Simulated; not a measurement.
# Fe4Si4Lu2, PBE: a self-consistent calculation at fixed positions

Program: an electronic-structure code (development build), plane waves with its own PAW datasets. The cell is a stack of two films. It was generated, and needn't be a real material.

## Input

Lengths are in Å, energies in eV and positions fractional. Keys for the starting density, mixing and convergence are left out.

```yaml
crystal:
  lattice:
    - [3.185341, 0.020461, 0.004014]
    - [-1.610388, -2.745024, 0.010091]
    - [0.022225, -0.077356, 17.534948]
  atoms:
    - { symbol: Fe, position: [0.655412, 0.360557, 0.04002] }
    - { symbol: Fe, position: [0.320722, 0.661289, 0.113312] }
    - { symbol: Fe, position: [0.032576, 0.019665, 0.18482] }
    - { symbol: Fe, position: [0.640384, 0.395917, 0.258369] }
    - { symbol: Si, position: [0.124251, 0.923476, 0.56902] }
    - { symbol: Si, position: [0.104823, 0.890242, 0.908194] }
    - { symbol: Si, position: [0.762577, 0.229996, 0.566915] }
    - { symbol: Si, position: [0.773599, 0.218617, 0.899178] }
    - { symbol: Lu, position: [0.449856, 0.587927, 0.396932] }
    - { symbol: Lu, position: [0.462033, 0.582007, 0.738624] }
kpoints:
  mp_grid: { grid: [7, 7, 1], shift: [0.5, 0.0, 0.5] }
magnetization:
  spin_polarized: false
scf:
  occupations: { method: fermi_dirac }
  lower_state_search: "off"
hamiltonian:
  pseudopotentials: { kind: paw }
  xc: pbe
basis:
  ecutwfc: 420
```

## Result

- Free energy: -49910.4444 eV per cell, -4991.0444 eV per atom (its zero depends on the PAW datasets)
- Energy extrapolated to zero smearing: -49910.2283 eV per cell
- Valence electrons: 130
- k-points at the start of the run: 25
- Spin: not polarised

Electrons near each atom are the smooth valence density's integral over a sphere (radii in Å: Fe 1.40, Si 1.40, Lu 1.40). The spheres may overlap, only waves up to 11 Å⁻¹ are summed, and the values aren't ionic charges.

| Atom | Electrons |
|---|---|
| Fe 1 | 15.86 |
| Fe 2 | 16.48 |
| Fe 3 | 16.55 |
| Fe 4 | 15.94 |
| Si 5 | 5.02 |
| Si 6 | 5.01 |
| Si 7 | 5.02 |
| Si 8 | 5.07 |
| Lu 9 | 23.03 |
| Lu 10 | 22.96 |

Long-wave Fourier components of the smooth valence density, as its integral over the cell times exp(-iG·r), in electrons:

| h k l | d, Å | Re | Im |
|---|---|---|---|
| 0 0 1 | 17.534 | 10.7 | -27.3 |
| 0 0 2 | 8.767 | -20.0 | -11.4 |
| 0 0 3 | 5.845 | 1.16 | -34.0 |
| 0 0 4 | 4.384 | 4.71 | 10.2 |
| 0 0 5 | 3.507 | 10.8 | 9.56 |
| 0 0 6 | 2.922 | -37.9 | -25.6 |
| 1 -1 0 | 2.768 | 23.4 | 9.13 |
| 1 0 0 | 2.737 | -36.5 | -2.86 |
| 1 -1 -1 | 2.735 | -1.00 | -12.4 |
| 0 1 0 | 2.735 | -36.5 | 8.57 |
| 1 -1 1 | 2.733 | -23.4 | -14.4 |
| 1 0 1 | 2.707 | 11.2 | 0.39 |
| 0 1 1 | 2.705 | -0.71 | -8.94 |
| 1 0 -1 | 2.702 | 6.00 | 8.05 |

This state isn't known to be the ground state.
